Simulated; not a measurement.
# Ta2Pr2O8, a composed functional: a self-consistent calculation at fixed positions

Program: an electronic-structure code (development build), plane waves with its own PAW datasets. The cell is a known structure type with other elements put in, at an estimated volume. It was generated, and needn't be a real material. It carries a charge of -1 e.

## Input

Lengths are in Å, energies in eV and positions fractional. Keys for the starting density, mixing and convergence are left out.

```yaml
crystal:
  lattice:
    - [5.398881, 0.0, 0.0]
    - [0.0, 5.55503, 0.0]
    - [-0.584151, 0.0, 5.175169]
  atoms:
    - { symbol: Ta, position: [0.25, 0.3049, 0.0] }
    - { symbol: Ta, position: [0.75, 0.6951, 0.0] }
    - { symbol: Pr, position: [0.25, 0.7662, 0.5] }
    - { symbol: Pr, position: [0.75, 0.2338, 0.5] }
    - { symbol: O, position: [0.4947, 0.4351, 0.2692] }
    - { symbol: O, position: [0.0053, 0.4351, 0.7308] }
    - { symbol: O, position: [0.5053, 0.5649, 0.7308] }
    - { symbol: O, position: [0.9947, 0.5649, 0.2692] }
    - { symbol: O, position: [0.0981, 0.0832, 0.2507] }
    - { symbol: O, position: [0.4019, 0.0832, 0.7493] }
    - { symbol: O, position: [0.9019, 0.9168, 0.7493] }
    - { symbol: O, position: [0.5981, 0.9168, 0.2507] }
kpoints:
  mp_grid: { grid: [4, 3, 4], shift: [0.0, 0.0, 0.5] }
magnetization:
  spin_polarized: false
scf:
  occupations: { method: fermi_dirac, width: 0.0113 }
  lower_state_search: "off"
hamiltonian:
  pseudopotentials: { kind: paw }
  xc: { exchange: { pbe: 0.67, slater: 0.33 }, correlation: lyp }
total_charge: -1
basis:
  ecutwfc: 420
```

## Result

- Free energy: -37802.7570 eV per cell, -3150.2297 eV per atom (its zero depends on the PAW datasets)
- Energy extrapolated to zero smearing: -37802.7479 eV per cell
- Valence electrons: 101
- k-points at the start of the run: 16
- Spin: not polarised

Electrons near each atom are the smooth valence density's integral over a sphere (radii in Å: Ta 1.40, Pr 1.40, O 0.95). The spheres may overlap, only waves up to 11 Å⁻¹ are summed, and the values aren't ionic charges.

| Atom | Electrons |
|---|---|
| Ta 1 | 11.59 |
| Ta 2 | 11.59 |
| Pr 3 | 10.88 |
| Pr 4 | 10.88 |
| O 5 | 5.83 |
| O 6 | 5.83 |
| O 7 | 5.83 |
| O 8 | 5.83 |
| O 9 | 5.69 |
| O 10 | 5.69 |
| O 11 | 5.69 |
| O 12 | 5.69 |

Long-wave Fourier components of the smooth valence density, as the integral over the cell of the density times exp(-iG·r), in electrons:

| h k l | d, Å | Re | Im |
|---|---|---|---|
| 0 1 0 | 5.555 | -5.84 | 0.00 |
| 0 0 1 | 5.175 | -1.91 | 0.00 |
| 1 1 0 | 3.859 | -6.57 | 0.00 |
| 1 -1 0 | 3.859 | 6.57 | 0.00 |
| 0 1 1 | 3.787 | -4.76 | 0.00 |
| 0 1 -1 | 3.787 | -4.76 | 0.00 |
| 1 1 -1 | 3.221 | -25.1 | 0.00 |
| 1 -1 -1 | 3.221 | 25.1 | 0.00 |
| 1 1 1 | 2.981 | -23.4 | 0.00 |
| 1 -1 1 | 2.981 | 23.4 | 0.00 |
| 0 2 0 | 2.777 | 1.35 | 0.00 |
| 2 0 0 | 2.682 | 1.29 | 0.00 |
| 0 0 2 | 2.588 | -12.2 | 0.00 |
| 2 0 -1 | 2.499 | 9.99 | 0.00 |

This state isn't known to be the ground state. Spin polarisation was switched off, and a magnetic state may lie much lower.
